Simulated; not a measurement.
# Al2O2Cl2, a composed functional: a self-consistent calculation at fixed positions

Program: an electronic-structure code (development build), plane waves with its own PAW datasets. The cell matches entry 9009194 of the Crystallography Open Database, at 1.032 times its volume per atom.

## Input

Lengths are in Å, energies in eV and positions fractional. Keys for the starting density, mixing and convergence are left out.

```yaml
crystal:
  lattice:
    - [3.658623, 0.0, 0.0]
    - [0.0, 3.648517, 0.0]
    - [0.0, 0.0, 7.751835]
  atoms:
    - { symbol: Al, position: [0.0, 0.5, 0.07] }
    - { symbol: Al, position: [0.5, 0.0, 0.93] }
    - { symbol: O, position: [0.0, 0.0, 0.94] }
    - { symbol: O, position: [0.5, 0.5, 0.06] }
    - { symbol: Cl, position: [0.0, 0.0, 0.3] }
    - { symbol: Cl, position: [0.5, 0.5, 0.7] }
kpoints:
  mp_grid: { grid: [3, 3, 2], shift: [0, 0, 0] }
magnetization:
  spin_polarized: false
scf:
  occupations: { method: fermi_dirac }
hamiltonian:
  pseudopotentials: { kind: paw }
  xc:
    exchange: pbe
    correlation: pbe
    exx: { coeff: 0.155, omega: 0.279 }
basis:
  ecutwfc: 420
```

## Result

The hybrid ran on the mesh above. Its free energy and density were then corrected to a 5×5×3 mesh, by adding the change that a PBE run showed between the two meshes.

- Free energy: -4377.2312 eV per cell, -729.5385 eV per atom (its zero depends on the PAW datasets)
- Valence electrons: 32
- k-points at the start of the run: 8
- Spin: not polarised

Electrons near each atom are the smooth valence density's integral over a sphere (radii in Å: Al 1.40, O 0.95, Cl 1.28). The spheres may overlap, only waves up to 11 Å⁻¹ are summed, and the values aren't ionic charges.

| Atom | Electrons |
|---|---|
| Al 1 | 2.98 |
| Al 2 | 2.98 |
| O 3 | 5.86 |
| O 4 | 5.86 |
| Cl 5 | 6.22 |
| Cl 6 | 6.22 |

Long-wave Fourier components of the smooth valence density, as its integral over the cell times exp(-iG·r), in electrons:

| h k l | d, Å | Re | Im |
|---|---|---|---|
| 0 0 1 | 7.752 | 10.7 | 0.00 |
| 0 0 2 | 3.876 | 0.90 | 0.00 |
| 1 0 1 | 3.309 | 0.00 | -4.52 |
| 1 0 -1 | 3.309 | 0.00 | 4.52 |
| 0 1 1 | 3.301 | 0.00 | -3.64 |
| 0 1 -1 | 3.301 | 0.00 | 3.64 |
| 1 0 2 | 2.660 | 0.00 | 8.52 |
| 1 0 -2 | 2.660 | 0.00 | -8.52 |
| 0 1 2 | 2.657 | 0.00 | 9.32 |
| 0 1 -2 | 2.657 | 0.00 | -9.32 |
| 0 0 3 | 2.584 | 7.85 | 0.00 |
| 1 1 0 | 2.583 | 13.4 | 0.00 |
| 1 -1 0 | 2.583 | 13.4 | 0.00 |
| 1 1 1 | 2.451 | 5.73 | 0.00 |

This state isn't known to be the ground state.
